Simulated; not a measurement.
# GaMn3N, PBE: a self-consistent calculation at fixed positions

Program: an electronic-structure code (development build), plane waves with its own PAW datasets. The cell is strained, with displaced atoms. It was generated, and needn't be a real material.

## Input

Lengths are in Å, energies in eV and positions fractional. Keys for the starting density, mixing and convergence are left out.

```yaml
crystal:
  lattice:
    - [3.977619, -0.023441, 0.011263]
    - [-0.023441, 4.049941, -0.002261]
    - [0.011263, -0.002261, 3.988255]
  atoms:
    - { symbol: Ga, position: [0.006794, 0.023308, 0.987673] }
    - { symbol: Mn, position: [0.026859, 0.472835, 0.50923] }
    - { symbol: Mn, position: [0.492902, 0.02404, 0.539697] }
    - { symbol: Mn, position: [0.501697, 0.465445, 0.0248] }
    - { symbol: "N", position: [0.467279, 0.499302, 0.499822] }
kpoints:
  mp_grid: { grid: [5, 5, 5], shift: [0.5, 0.0, 0.5] }
magnetization:
  spin_polarized: false
scf:
  occupations: { method: fermi_dirac }
  lower_state_search: "off"
hamiltonian:
  pseudopotentials: { kind: paw }
  xc: pbe
basis:
  ecutwfc: 420
```

## Result

- Free energy: -15863.1773 eV per cell, -3172.6355 eV per atom (its zero depends on the PAW datasets)
- Energy extrapolated to zero smearing: -15863.0284 eV per cell
- Valence electrons: 63
- k-points at the start of the run: 63
- Spin: not polarised

Electrons near each atom are the smooth valence density's integral over a sphere (radii in Å: Ga 1.40, Mn 1.40, N 1.02). The spheres may overlap, only waves up to 11 Å⁻¹ are summed, and the values aren't ionic charges.

| Atom | Electrons |
|---|---|
| Ga 1 | 11.99 |
| Mn 2 | 15.03 |
| Mn 3 | 14.74 |
| Mn 4 | 14.81 |
| N 5 | 5.13 |

Long-wave Fourier components of the smooth valence density, as the integral over the cell of the density times exp(-iG·r), in electrons:

| h k l | d, Å | Re | Im |
|---|---|---|---|
| 0 1 0 | 4.050 | -5.39 | -8.10 |
| 0 0 1 | 3.988 | -5.34 | 2.60 |
| 1 0 0 | 3.977 | -5.64 | -3.71 |
| 1 -1 0 | 2.854 | 2.29 | 0.69 |
| 0 1 -1 | 2.843 | 2.14 | -4.35 |
| 0 1 1 | 2.840 | 2.63 | 3.91 |
| 1 0 1 | 2.824 | 1.99 | 2.89 |
| 1 1 0 | 2.821 | 1.49 | 2.17 |
| 1 0 -1 | 2.808 | 1.47 | 2.17 |
| 1 -1 1 | 2.326 | 29.6 | -6.18 |
| 1 -1 -1 | 2.316 | 29.7 | 0.37 |
| 1 1 1 | 2.307 | 30.2 | -4.46 |
| 1 1 -1 | 2.300 | 29.8 | 2.18 |
| 0 2 0 | 2.025 | 30.0 | 1.39 |

This state isn't known to be the ground state. Spin polarisation was switched off, and a magnetic state may lie much lower.
